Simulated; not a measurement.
# Mg2Ba2Si2, a composed functional: a self-consistent calculation at fixed positions

Program: an electronic-structure code (development build), plane waves with its own PAW datasets. The cell is a slab in vacuum. It was generated, and needn't be a real material.

## Input

Lengths are in Å, energies in eV and positions fractional. Keys for the starting density, mixing and convergence are left out.

```yaml
crystal:
  lattice:
    - [8.01983, 0.0, 0.0]
    - [-0.030545, -4.556083, 0.0]
    - [0.0, 0.0, 19.44794623]
  atoms:
    - { symbol: Mg, position: [0.015674, 0.981388, 0.43706415] }
    - { symbol: Mg, position: [0.002024, 0.481106, 0.55591045] }
    - { symbol: Ba, position: [0.644514, 0.999704, 0.56293586] }
    - { symbol: Ba, position: [0.344672, 0.479098, 0.44084589] }
    - { symbol: Si, position: [0.205824, 0.013718, 0.560663] }
    - { symbol: Si, position: [0.797166, 0.467873, 0.44239158] }
kpoints:
  mp_grid: { grid: [3, 4, 1], shift: [0.0, 0.0, 0.0] }
magnetization:
  spin_polarized: false
scf:
  occupations: { method: fermi_dirac }
  lower_state_search: "off"
hamiltonian:
  pseudopotentials: { kind: paw }
  xc: { exchange: r2scan, correlation: pbesol }
efield:
  axis: 3
  dipole_correction: true
basis:
  ecutwfc: 500
```

## Result

- Free energy: -17087.2590 eV per cell, -2847.8765 eV per atom (its zero depends on the PAW datasets)
- Energy extrapolated to zero smearing: -17087.2079 eV per cell
- Valence electrons: 48
- k-points at the start of the run: 7
- Spin: not polarised

Electrons near each atom are the smooth valence density's integral over a sphere (radii in Å: Mg 1.40, Ba 1.40, Si 1.40). The spheres may overlap, only waves up to 11 Å⁻¹ are summed, and the values aren't ionic charges.

| Atom | Electrons |
|---|---|
| Mg 1 | 8.82 |
| Mg 2 | 8.87 |
| Ba 3 | 7.34 |
| Ba 4 | 7.35 |
| Si 5 | 3.04 |
| Si 6 | 3.00 |

Long-wave Fourier components of the smooth valence density, as the integral over the cell of the density times exp(-iG·r), in electrons:

| h k l | d, Å | Re | Im |
|---|---|---|---|
| 0 0 1 | 19.448 | -43.7 | -0.13 |
| 0 0 2 | 9.724 | 32.1 | 0.21 |
| 1 0 0 | 8.020 | 11.1 | -1.42 |
| 1 0 1 | 7.414 | -12.7 | 0.70 |
| 1 0 -1 | 7.414 | -7.88 | 1.94 |
| 0 0 3 | 6.483 | -17.1 | -0.20 |
| 1 0 2 | 6.187 | 12.4 | -0.07 |
| 1 0 -2 | 6.187 | 3.76 | -2.02 |
| 1 0 3 | 5.042 | -10.3 | -0.23 |
| 1 0 -3 | 5.042 | 0.48 | 1.59 |
| 0 0 4 | 4.862 | 2.52 | 0.05 |
| 0 1 0 | 4.556 | 0.10 | -1.48 |
| 0 1 1 | 4.436 | 0.44 | 1.40 |
| 0 1 -1 | 4.436 | -0.23 | 1.33 |

This state isn't known to be the ground state.
